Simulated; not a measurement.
# Cl10Bi2, PBE: a self-consistent calculation at fixed positions

Program: an electronic-structure code (development build), plane waves with its own PAW datasets. The cell is a known structure type with other elements put in, then strained and with its atoms displaced. It was generated, and needn't be a real material.

## Input

Lengths are in Å, energies in eV and positions fractional. Keys for the starting density, mixing and convergence are left out.

```yaml
crystal:
  lattice:
    - [3.739135, 6.505894, 0.05459]
    - [-3.674258, 6.468437, 0.014346]
    - [0.043038, 0.042564, 7.97036]
  atoms:
    - { symbol: Cl, position: [0.340975, 0.314049, 0.532312] }
    - { symbol: Cl, position: [0.675587, 0.683951, 0.035186] }
    - { symbol: Cl, position: [0.338089, 0.308996, 0.949608] }
    - { symbol: Cl, position: [0.632487, 0.684153, 0.474544] }
    - { symbol: Bi, position: [0.352422, 0.325004, 0.244654] }
    - { symbol: Bi, position: [0.62935, 0.646552, 0.747373] }
    - { symbol: Cl, position: [0.165624, 0.17457, 0.251913] }
    - { symbol: Cl, position: [0.858999, 0.307407, 0.782898] }
    - { symbol: Cl, position: [0.659995, 0.158626, 0.223481] }
    - { symbol: Cl, position: [0.826776, 0.833094, 0.744691] }
    - { symbol: Cl, position: [0.120595, 0.702349, 0.228724] }
    - { symbol: Cl, position: [0.335106, 0.816544, 0.738684] }
kpoints:
  mp_grid: { grid: [3, 3, 3], shift: [0.5, 0.0, 0.0] }
magnetization:
  spin_polarized: false
scf:
  occupations: { method: fermi_dirac }
  lower_state_search: "off"
hamiltonian:
  pseudopotentials: { kind: paw }
  xc: pbe
basis:
  ecutwfc: 420
```

## Result

- Free energy: -35584.9841 eV per cell, -2965.4153 eV per atom (its zero depends on the PAW datasets)
- Energy extrapolated to zero smearing: -35584.9828 eV per cell
- Valence electrons: 100
- k-points at the start of the run: 14
- Spin: not polarised

Electrons near each atom are the smooth valence density's integral over a sphere (radii in Å: Cl 1.28, Bi 1.40). The spheres may overlap, only waves up to 11 Å⁻¹ are summed, and the values aren't ionic charges.

| Atom | Electrons |
|---|---|
| Cl 1 | 6.28 |
| Cl 2 | 6.26 |
| Cl 3 | 6.26 |
| Cl 4 | 6.38 |
| Bi 5 | 13.59 |
| Bi 6 | 13.80 |
| Cl 7 | 6.35 |
| Cl 8 | 6.28 |
| Cl 9 | 6.60 |
| Cl 10 | 6.20 |
| Cl 11 | 6.16 |
| Cl 12 | 6.79 |

Long-wave Fourier components of the smooth valence density, as its integral over the cell times exp(-iG·r), in electrons:

| h k l | d, Å | Re | Im |
|---|---|---|---|
| 0 0 1 | 7.970 | 2.48 | 0.89 |
| 1 1 0 | 6.487 | -15.9 | -0.56 |
| 1 0 0 | 6.464 | -21.5 | -0.65 |
| 0 1 0 | 6.409 | -15.1 | -0.75 |
| 1 1 1 | 5.057 | 26.3 | 5.46 |
| 1 0 1 | 5.057 | -19.6 | -0.25 |
| 1 1 -1 | 5.005 | -26.9 | -1.95 |
| 0 1 -1 | 5.004 | 23.1 | 0.61 |
| 1 0 -1 | 4.985 | 23.6 | 3.72 |
| 0 1 1 | 4.984 | -23.6 | -4.60 |
| 0 0 2 | 3.985 | -29.5 | -2.33 |
| 2 1 0 | 3.752 | 25.3 | 4.22 |
| 1 2 0 | 3.719 | 26.1 | 6.91 |
| 1 -1 0 | 3.706 | 27.6 | -0.33 |

This state isn't known to be the ground state.
